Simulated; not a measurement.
# Cd2Hg2O4, r2SCAN: a self-consistent calculation at fixed positions

Program: an electronic-structure code (development build), plane waves with its own PAW datasets. The cell is strained, with displaced atoms. It was generated, and needn't be a real material.

## Input

Lengths are in Å, energies in eV and positions fractional. Keys for the starting density, mixing and convergence are left out.

```yaml
crystal:
  lattice:
    - [2.951122, 5.017556, -0.067089]
    - [2.963162, -1.679416, 0.007494]
    - [-2.806125, -1.605833, -5.822836]
  atoms:
    - { symbol: Cd, position: [0.033772, 0.953934, 0.98875] }
    - { symbol: Cd, position: [0.469202, 0.483484, 0.01264] }
    - { symbol: Hg, position: [0.509626, 0.967376, 0.499006] }
    - { symbol: Hg, position: [0.041534, 0.529309, 0.540138] }
    - { symbol: O, position: [0.27019, 0.649342, 0.238343] }
    - { symbol: O, position: [0.793042, 0.15006, 0.205264] }
    - { symbol: O, position: [0.238187, 0.785537, 0.765792] }
    - { symbol: O, position: [0.664666, 0.366176, 0.803993] }
kpoints:
  mp_grid: { grid: [4, 6, 3], shift: [0.0, 0.5, 0.0] }
magnetization:
  spin_polarized: false
scf:
  occupations: { method: fermi_dirac }
  lower_state_search: "off"
hamiltonian:
  pseudopotentials: { kind: paw }
  xc: r2scan
basis:
  ecutwfc: 500
```

## Result

- Free energy: -46454.9526 eV per cell, -5806.8691 eV per atom (its zero depends on the PAW datasets)
- Energy extrapolated to zero smearing: -46454.9524 eV per cell
- Valence electrons: 104
- k-points at the start of the run: 36
- Spin: not polarised

Electrons near each atom are the smooth valence density's integral over a sphere (radii in Å: Cd 1.40, Hg 1.40, O 0.95). The spheres may overlap, only waves up to 11 Å⁻¹ are summed, and the values aren't ionic charges.

| Atom | Electrons |
|---|---|
| Cd 1 | 18.68 |
| Cd 2 | 18.89 |
| Hg 3 | 19.16 |
| Hg 4 | 20.11 |
| O 5 | 5.82 |
| O 6 | 5.57 |
| O 7 | 6.42 |
| O 8 | 5.66 |

Long-wave Fourier components of the smooth valence density, as its integral over the cell times exp(-iG·r), in electrons:

| h k l | d, Å | Re | Im |
|---|---|---|---|
| 0 0 1 | 5.851 | 5.55 | 3.85 |
| 1 0 0 | 5.281 | -2.30 | -11.0 |
| 1 0 -1 | 5.141 | -1.28 | -5.16 |
| 1 0 1 | 3.291 | 1.76 | 1.33 |
| 0 1 0 | 3.282 | -2.67 | 8.76 |
| 0 1 -1 | 3.257 | 0.85 | -0.88 |
| 1 0 -2 | 3.191 | 0.51 | -1.39 |
| 1 1 -1 | 2.959 | 48.1 | 3.98 |
| 0 0 2 | 2.925 | 33.0 | -5.31 |
| 1 -1 0 | 2.919 | -10.6 | -0.07 |
| 2 0 -1 | 2.909 | -10.4 | 2.26 |
| 1 1 0 | 2.672 | 18.6 | 9.86 |
| 2 0 0 | 2.640 | 29.6 | -8.31 |
| 1 -1 1 | 2.617 | 53.2 | -11.3 |

This state isn't known to be the ground state.
